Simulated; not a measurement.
# Mo4N2, PBE: a self-consistent calculation at fixed positions

Program: an electronic-structure code (development build), plane waves with its own PAW datasets. The cell is strained, with displaced atoms. It was generated, and needn't be a real material.

## Input

Lengths are in Å, energies in eV and positions fractional. Keys for the starting density, mixing and convergence are left out.

```yaml
crystal:
  lattice:
    - [0.031754, 4.090292, -0.003326]
    - [4.097108, 0.031754, 0.036154]
    - [2.029998, 2.064191, -3.880928]
  atoms:
    - { symbol: Mo, position: [0.293873, 0.281358, 0.455129] }
    - { symbol: Mo, position: [0.000296, 0.512462, 0.97183] }
    - { symbol: Mo, position: [0.527565, 0.000351, 0.996199] }
    - { symbol: Mo, position: [0.716365, 0.724218, 0.544744] }
    - { symbol: "N", position: [0.007635, 0.978788, 0.987762] }
    - { symbol: "N", position: [0.759924, 0.287131, 0.49677] }
kpoints:
  mp_grid: { grid: [5, 5, 5], shift: [0.5, 0.5, 0.0] }
magnetization:
  spin_polarized: false
scf:
  occupations: { method: fermi_dirac, width: 0.1293 }
  lower_state_search: "off"
hamiltonian:
  pseudopotentials: { kind: paw }
  xc: pbe
basis:
  ecutwfc: 420
```

## Result

- Free energy: -20592.1550 eV per cell, -3432.0258 eV per atom (its zero depends on the PAW datasets)
- Energy extrapolated to zero smearing: -20592.0568 eV per cell
- Valence electrons: 66
- k-points at the start of the run: 63
- Spin: not polarised

Electrons near each atom are the smooth valence density's integral over a sphere (radii in Å: Mo 1.40, N 1.02). The spheres may overlap, only waves up to 11 Å⁻¹ are summed, and the values aren't ionic charges.

| Atom | Electrons |
|---|---|
| Mo 1 | 13.36 |
| Mo 2 | 13.46 |
| Mo 3 | 13.54 |
| Mo 4 | 13.43 |
| N 5 | 5.33 |
| N 6 | 5.45 |

Long-wave Fourier components of the smooth valence density, as its integral over the cell times exp(-iG·r), in electrons:

| h k l | d, Å | Re | Im |
|---|---|---|---|
| 0 0 1 | 3.897 | 0.61 | 2.18 |
| 0 1 0 | 3.653 | -0.52 | -2.32 |
| 1 0 1 | 3.624 | 2.79 | -0.55 |
| 1 0 0 | 3.619 | -0.42 | 5.23 |
| 0 1 1 | 3.600 | 2.56 | 3.70 |
| 1 1 1 | 2.917 | 0.04 | 1.13 |
| 1 -1 0 | 2.872 | 0.10 | -0.69 |
| 1 1 0 | 2.348 | -16.4 | 1.42 |
| 1 -1 1 | 2.327 | -16.7 | -0.17 |
| 1 1 2 | 2.323 | -16.9 | -0.28 |
| 1 -1 -1 | 2.297 | -16.1 | 1.53 |
| 0 1 -1 | 2.212 | 7.82 | 3.55 |
| 1 0 2 | 2.195 | 5.32 | 4.90 |
| 1 0 -1 | 2.191 | 7.29 | -2.64 |

This state isn't known to be the ground state.
